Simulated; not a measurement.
# Mn2S4Cs4, r2SCAN: a self-consistent calculation at fixed positions

Program: an electronic-structure code (development build), plane waves with its own PAW datasets. The cell is disordered. It was generated, and needn't be a real material.

## Input

Lengths are in Å, energies in eV and positions fractional. Keys for the starting density, mixing and convergence are left out.

```yaml
crystal:
  lattice:
    - [5.875851, 1.645658, -1.252344]
    - [-4.014932, 6.171119, 1.956304]
    - [-0.477937, 0.62769, 8.562087]
  atoms:
    - { symbol: Mn, position: [0.897656, 0.343911, 0.96985] }
    - { symbol: Mn, position: [0.913218, 0.731621, 0.928986] }
    - { symbol: S, position: [0.057297, 0.771954, 0.230072] }
    - { symbol: S, position: [0.966225, 0.431427, 0.251242] }
    - { symbol: S, position: [0.883397, 0.701909, 0.502899] }
    - { symbol: S, position: [0.984748, 0.981501, 0.635674] }
    - { symbol: Cs, position: [0.522498, 0.008083, 0.776659] }
    - { symbol: Cs, position: [0.587621, 0.012737, 0.316398] }
    - { symbol: Cs, position: [0.320751, 0.499163, 0.653299] }
    - { symbol: Cs, position: [0.484754, 0.536163, 0.18204] }
kpoints:
  mp_grid: { grid: [3, 3, 3], shift: [0.5, 0.0, 0.5] }
magnetization:
  spin_polarized: false
scf:
  occupations: { method: fermi_dirac }
  lower_state_search: "off"
hamiltonian:
  pseudopotentials: { kind: paw }
  xc: r2scan
basis:
  ecutwfc: 500
```

## Result

- Free energy: -34169.7291 eV per cell, -3416.9729 eV per atom (its zero depends on the PAW datasets)
- Energy extrapolated to zero smearing: -34169.5598 eV per cell
- Valence electrons: 90
- k-points at the start of the run: 14
- Spin: not polarised

Electrons near each atom are the smooth valence density's integral over a sphere (radii in Å: Mn 1.40, S 1.32, Cs 1.40). The spheres may overlap, only waves up to 11 Å⁻¹ are summed, and the values aren't ionic charges.

| Atom | Electrons |
|---|---|
| Mn 1 | 13.93 |
| Mn 2 | 13.94 |
| S 3 | 5.15 |
| S 4 | 5.21 |
| S 5 | 5.10 |
| S 6 | 5.16 |
| Cs 7 | 6.70 |
| Cs 8 | 6.72 |
| Cs 9 | 6.68 |
| Cs 10 | 6.72 |

Long-wave Fourier components of the smooth valence density, as its integral over the cell times exp(-iG·r), in electrons:

| h k l | d, Å | Re | Im |
|---|---|---|---|
| 0 0 1 | 8.001 | 15.3 | 2.01 |
| 0 1 0 | 6.869 | -9.59 | 11.5 |
| 0 1 1 | 6.172 | -11.2 | 3.69 |
| 1 0 0 | 5.817 | 19.4 | 16.0 |
| 1 -1 -1 | 5.262 | -10.7 | -11.3 |
| 1 -1 0 | 5.213 | -8.75 | -4.91 |
| 1 0 -1 | 5.036 | 13.9 | 8.07 |
| 0 1 -1 | 4.594 | -9.53 | -7.60 |
| 1 0 1 | 4.432 | 14.0 | 15.0 |
| 0 0 2 | 4.000 | 2.26 | 6.06 |
| 0 1 2 | 3.998 | -11.7 | 4.86 |
| 1 1 0 | 3.932 | -8.98 | 8.13 |
| 1 -1 -2 | 3.873 | -7.46 | 5.40 |
| 1 -1 1 | 3.815 | -8.10 | -1.25 |

This state isn't known to be the ground state.
